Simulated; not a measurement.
# VRb, PBEsol: a self-consistent calculation at fixed positions

Program: an electronic-structure code (development build), plane waves with its own PAW datasets. The cell is a known structure type with other elements put in, then strained and with its atoms displaced. It was generated, and needn't be a real material.

## Input

Lengths are in Å, energies in eV and positions fractional. Keys for the starting density, mixing and convergence are left out.

```yaml
crystal:
  lattice:
    - [3.831559, -0.014113, -0.013782]
    - [-0.014113, 3.897406, 0.02064]
    - [-0.013782, 0.02064, 3.866153]
  atoms:
    - { symbol: V, position: [0.518377, 0.483517, 0.515232] }
    - { symbol: Rb, position: [0.991386, 0.024764, 0.995809] }
kpoints:
  mp_grid: { grid: [5, 5, 5], shift: [0.5, 0.5, 0.0] }
magnetization:
  spin_polarized: false
scf:
  occupations: { method: fermi_dirac, width: 0.0221 }
  lower_state_search: "off"
hamiltonian:
  pseudopotentials: { kind: paw }
  xc: pbesol
basis:
  ecutwfc: 420
```

## Result

- Free energy: -6096.9415 eV per cell, -3048.4708 eV per atom (its zero depends on the PAW datasets)
- Energy extrapolated to zero smearing: -6096.9330 eV per cell
- Valence electrons: 22
- k-points at the start of the run: 63
- Spin: not polarised

Electrons near each atom are the smooth valence density's integral over a sphere (radii in Å: V 1.40, Rb 1.40). The spheres may overlap, only waves up to 11 Å⁻¹ are summed, and the values aren't ionic charges.

| Atom | Electrons |
|---|---|
| V 1 | 11.63 |
| Rb 2 | 7.55 |

Long-wave Fourier components of the smooth valence density, as its integral over the cell times exp(-iG·r), in electrons:

| h k l | d, Å | Re | Im |
|---|---|---|---|
| 0 1 0 | 3.897 | -4.27 | -1.82 |
| 0 0 1 | 3.866 | -4.23 | 1.05 |
| 1 0 0 | 3.831 | -4.19 | 1.38 |
| 0 1 1 | 2.759 | 11.4 | -0.41 |
| 1 -1 0 | 2.742 | 11.1 | -0.92 |
| 1 0 -1 | 2.731 | 11.3 | -0.05 |
| 0 1 -1 | 2.730 | 11.1 | 0.87 |
| 1 1 0 | 2.722 | 11.2 | -0.45 |
| 1 0 1 | 2.712 | 11.0 | -1.32 |
| 1 -1 -1 | 2.250 | -3.95 | 1.27 |
| 1 1 1 | 2.228 | -3.92 | 0.51 |
| 1 -1 1 | 2.224 | -3.69 | 2.58 |
| 1 1 -1 | 2.223 | -3.94 | -0.86 |
| 0 2 0 | 1.949 | 7.22 | 0.65 |

This state isn't known to be the ground state.
